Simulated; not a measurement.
# Bi2O2Br2, a composed functional: a self-consistent calculation at fixed positions

Program: an electronic-structure code (development build), plane waves with its own PAW datasets. The cell is strained, with displaced atoms. It was generated, and needn't be a real material.

## Input

Lengths are in Å, energies in eV and positions fractional. Keys for the starting density, mixing and convergence are left out.

```yaml
crystal:
  lattice:
    - [3.844775, -0.036409, 0.014771]
    - [-0.036409, 4.022693, 0.16168]
    - [0.030558, 0.334496, 8.100315]
  atoms:
    - { symbol: Bi, position: [0.017925, 0.498878, 0.125242] }
    - { symbol: Bi, position: [0.525026, 0.011403, 0.864335] }
    - { symbol: O, position: [0.040139, 0.985399, 0.000404] }
    - { symbol: O, position: [0.475937, 0.500096, 0.000416] }
    - { symbol: Br, position: [0.992111, 0.425942, 0.623061] }
    - { symbol: Br, position: [0.490136, 0.987883, 0.33163] }
kpoints:
  mp_grid: { grid: [5, 5, 3], shift: [0.5, 0.0, 0.5] }
magnetization:
  spin_polarized: false
scf:
  occupations: { method: fermi_dirac }
  lower_state_search: "off"
hamiltonian:
  pseudopotentials: { kind: paw }
  xc: { exchange: r2scan, correlation: pbesol }
basis:
  ecutwfc: 500
```

## Result

- Free energy: -31590.9723 eV per cell, -5265.1620 eV per atom (its zero depends on the PAW datasets)
- Energy extrapolated to zero smearing: -31590.9723 eV per cell
- Valence electrons: 56
- k-points at the start of the run: 38
- Spin: not polarised

Electrons near each atom are the smooth valence density's integral over a sphere (radii in Å: Bi 1.40, O 0.95, Br 1.40). The spheres may overlap, only waves up to 11 Å⁻¹ are summed, and the values aren't ionic charges.

| Atom | Electrons |
|---|---|
| Bi 1 | 12.82 |
| Bi 2 | 12.67 |
| O 3 | 5.83 |
| O 4 | 5.84 |
| Br 5 | 6.08 |
| Br 6 | 6.12 |

Long-wave Fourier components of the smooth valence density, as its integral over the cell times exp(-iG·r), in electrons:

| h k l | d, Å | Re | Im |
|---|---|---|---|
| 0 0 1 | 8.080 | 22.1 | -0.55 |
| 0 0 2 | 4.040 | 6.65 | -0.85 |
| 0 1 0 | 4.012 | 0.42 | -1.97 |
| 1 0 0 | 3.844 | -0.03 | -1.63 |
| 0 1 1 | 3.716 | 2.09 | 8.88 |
| 1 0 1 | 3.483 | -2.54 | -8.96 |
| 0 1 -1 | 3.482 | -1.76 | -6.56 |
| 1 0 -1 | 3.460 | 1.61 | 5.43 |
| 0 1 2 | 2.970 | -3.53 | 20.8 |
| 1 -1 0 | 2.802 | -10.9 | 1.73 |
| 1 0 2 | 2.797 | 0.52 | -20.8 |
| 1 0 -2 | 2.773 | 3.77 | 16.9 |
| 1 1 0 | 2.750 | -9.98 | 0.76 |
| 0 1 -2 | 2.737 | -1.40 | -17.9 |

This state isn't known to be the ground state.
